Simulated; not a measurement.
# RhNi, PBE: a self-consistent calculation at fixed positions

Program: an electronic-structure code (development build), plane waves with its own PAW datasets. The cell is a known structure type with other elements put in, at an estimated volume. It was generated, and needn't be a real material.

## Input

Lengths are in Å, energies in eV and positions fractional. Keys for the starting density, mixing and convergence are left out.

```yaml
crystal:
  lattice:
    - [0.0, 2.711063, 2.711063]
    - [2.711063, 0.0, 2.711063]
    - [2.711063, 2.711063, 0.0]
  atoms:
    - { symbol: Rh, position: [0.25, 0.25, 0.25] }
    - { symbol: Ni, position: [0.0, 0.0, 0.0] }
kpoints:
  mp_grid: { grid: [6, 6, 6], shift: [0.0, 0.0, 0.0] }
magnetization:
  spin_polarized: false
scf:
  occupations: { method: gaussian, width: 0.0271 }
  lower_state_search: "off"
hamiltonian:
  pseudopotentials: { kind: paw }
  xc: pbe
basis:
  ecutwfc: 420
```

## Result

- Free energy: -12240.0590 eV per cell, -6120.0295 eV per atom (its zero depends on the PAW datasets)
- Energy extrapolated to zero smearing: -12240.0574 eV per cell
- Valence electrons: 35
- k-points at the start of the run: 16
- Spin: not polarised

Electrons near each atom are the smooth valence density's integral over a sphere (radii in Å: Rh 1.40, Ni 1.38). The spheres may overlap, only waves up to 11 Å⁻¹ are summed, and the values aren't ionic charges.

| Atom | Electrons |
|---|---|
| Rh 1 | 16.13 |
| Ni 2 | 17.73 |

Long-wave Fourier components of the smooth valence density, as its integral over the cell times exp(-iG·r), in electrons:

| h k l | d, Å | Re | Im |
|---|---|---|---|
| 0 0 1 | 3.131 | 13.8 | -11.0 |
| 0 1 0 | 3.131 | 13.8 | -11.0 |
| 1 0 0 | 3.131 | 13.8 | -11.0 |
| 1 1 1 | 3.131 | 13.8 | 11.0 |
| 0 1 1 | 2.711 | 3.10 | 0.00 |
| 1 0 1 | 2.711 | 3.10 | 0.00 |
| 1 1 0 | 2.711 | 3.10 | 0.00 |
| 0 1 -1 | 1.917 | 16.4 | 0.00 |
| 1 0 -1 | 1.917 | 16.4 | 0.00 |
| 1 1 2 | 1.917 | 16.4 | 0.00 |
| 1 2 1 | 1.917 | 16.4 | 0.00 |
| 1 -1 0 | 1.917 | 16.4 | 0.00 |
| 2 1 1 | 1.917 | 16.4 | 0.00 |
| 0 1 2 | 1.635 | 8.59 | 4.61 |

This state isn't known to be the ground state.
